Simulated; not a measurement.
# Ag, a composed functional: a self-consistent calculation at fixed positions

Program: an electronic-structure code (development build), plane waves with its own PAW datasets. The system is an isolated atom, molecule or cluster in a periodic box.

## Input

Lengths are in Å, energies in eV and positions fractional. Keys for the starting density, mixing and convergence are left out.

```yaml
crystal:
  lattice:
    - [10.822104, 0.0, 0.0]
    - [0.0, 11.757505, 0.0]
    - [0.0, 0.0, 9.171608]
  atoms:
    - { symbol: Ag, position: [0.083862, 0.494148, 0.903619] }
kpoints:
  mp_grid: { grid: [1, 1, 1], shift: [0.0, 0.0, 0.0] }
magnetization:
  spin_polarized: false
scf:
  occupations: { method: gaussian, width: 0.0102 }
  lower_state_search: "off"
hamiltonian:
  pseudopotentials: { kind: paw }
  xc: { exchange: pbe, correlation: lda }
basis:
  ecutwfc: 420
```

## Result

- Free energy: -7642.1013 eV per cell, -7642.1013 eV per atom (its zero depends on the PAW datasets)
- Energy extrapolated to zero smearing: -7642.0984 eV per cell
- Valence electrons: 19
- k-points at the start of the run: 1
- Spin: not polarised

Electrons near each atom are the smooth valence density's integral over a sphere (radii in Å: Ag 1.40). The spheres may overlap, only waves up to 11 Å⁻¹ are summed, and the values aren't ionic charges.

| Atom | Electrons |
|---|---|
| Ag 1 | 17.78 |

Long-wave Fourier components of the smooth valence density, as its integral over the cell times exp(-iG·r), in electrons:

| h k l | d, Å | Re | Im |
|---|---|---|---|
| 0 1 0 | 11.758 | -18.4 | -0.68 |
| 1 0 0 | 10.822 | 15.8 | -9.21 |
| 0 0 1 | 9.172 | 14.8 | 10.3 |
| 1 1 0 | 7.963 | -15.7 | 8.37 |
| 1 -1 0 | 7.963 | -15.0 | 9.49 |
| 0 1 1 | 7.232 | -14.0 | -10.5 |
| 0 1 -1 | 7.232 | -14.8 | 9.44 |
| 1 0 1 | 6.997 | 17.4 | 1.37 |
| 1 0 -1 | 6.997 | 7.40 | -15.8 |
| 1 1 1 | 6.013 | -16.8 | -1.95 |
| 1 1 -1 | 6.013 | -7.75 | 15.1 |
| 1 -1 1 | 6.013 | -16.9 | -0.71 |
| 1 -1 -1 | 6.013 | -6.62 | 15.6 |
| 0 2 0 | 5.879 | 16.8 | 1.24 |

This state isn't known to be the ground state.
